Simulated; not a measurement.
# Sr2MoFeO6, a composed functional: a self-consistent calculation at fixed positions

Program: an electronic-structure code (development build), plane waves with its own PAW datasets. The cell matches entry 1526639 of the Crystallography Open Database, at 1.036 times its volume per atom.

## Input

Lengths are in Å, energies in eV and positions fractional. Keys for the starting density, mixing and convergence are left out.

```yaml
crystal:
  lattice:
    - [0.0, 5.638712, 0.0]
    - [5.638712, 0.0, 0.0]
    - [2.819356, 2.819356, -4.000542]
  atoms:
    - { symbol: Sr, position: [0.75, 0.25, 0.5] }
    - { symbol: Sr, position: [0.25, 0.75, 0.5] }
    - { symbol: Mo, position: [0.5, 0.5, 0.0] }
    - { symbol: Fe, position: [0.0, 0.0, 0.0] }
    - { symbol: O, position: [0.235, 0.235, 0.53] }
    - { symbol: O, position: [0.765, 0.765, 0.47] }
    - { symbol: O, position: [0.248, 0.248, 0.0] }
    - { symbol: O, position: [0.248, 0.752, 0.0] }
    - { symbol: O, position: [0.752, 0.752, 0.0] }
    - { symbol: O, position: [0.752, 0.248, 0.0] }
kpoints:
  mp_grid: { grid: [4, 4, 5], shift: [0.5, 0.5, 0.5] }
magnetization:
  spin_polarized: false
scf:
  occupations: { method: fermi_dirac }
  lower_state_search: "off"
hamiltonian:
  pseudopotentials: { kind: paw }
  xc:
    exchange: { pbe: { weight: 1.0, kappa: 0.722, mu: 0.1869 } }
    correlation: lyp
basis:
  ecutwfc: 420
```

## Result

- Free energy: -19844.6152 eV per cell, -1984.4615 eV per atom (its zero depends on the PAW datasets)
- Energy extrapolated to zero smearing: -19844.5694 eV per cell
- Valence electrons: 86
- k-points at the start of the run: 26
- Spin: not polarised

Electrons near each atom are the smooth valence density's integral over a sphere (radii in Å: Sr 1.40, Mo 1.40, Fe 1.40, O 0.95). The spheres may overlap, only waves up to 11 Å⁻¹ are summed, and the values aren't ionic charges.

| Atom | Electrons |
|---|---|
| Sr 1 | 8.01 |
| Sr 2 | 8.01 |
| Mo 3 | 12.90 |
| Fe 4 | 16.64 |
| O 5 | 5.67 |
| O 6 | 5.67 |
| O 7 | 5.68 |
| O 8 | 5.68 |
| O 9 | 5.68 |
| O 10 | 5.68 |

Long-wave Fourier components of the smooth valence density, as its integral over the cell times exp(-iG·r), in electrons:

| h k l | d, Å | Re | Im |
|---|---|---|---|
| 0 1 0 | 4.609 | 4.45 | 0.00 |
| 0 1 1 | 4.609 | 4.45 | 0.00 |
| 1 0 0 | 4.609 | 4.45 | 0.00 |
| 1 0 1 | 4.609 | 4.45 | 0.00 |
| 0 0 1 | 4.000 | 20.6 | 0.00 |
| 1 1 1 | 3.987 | 20.5 | 0.00 |
| 1 -1 0 | 3.987 | 20.5 | 0.00 |
| 1 1 0 | 2.824 | 18.0 | 0.00 |
| 1 1 2 | 2.824 | 18.0 | 0.00 |
| 1 -1 1 | 2.824 | 18.0 | 0.00 |
| 1 -1 -1 | 2.824 | 18.0 | 0.00 |
| 0 2 1 | 2.819 | 17.9 | 0.00 |
| 2 0 1 | 2.819 | 17.9 | 0.00 |
| 0 1 2 | 2.411 | 2.09 | 0.00 |

This state isn't known to be the ground state.
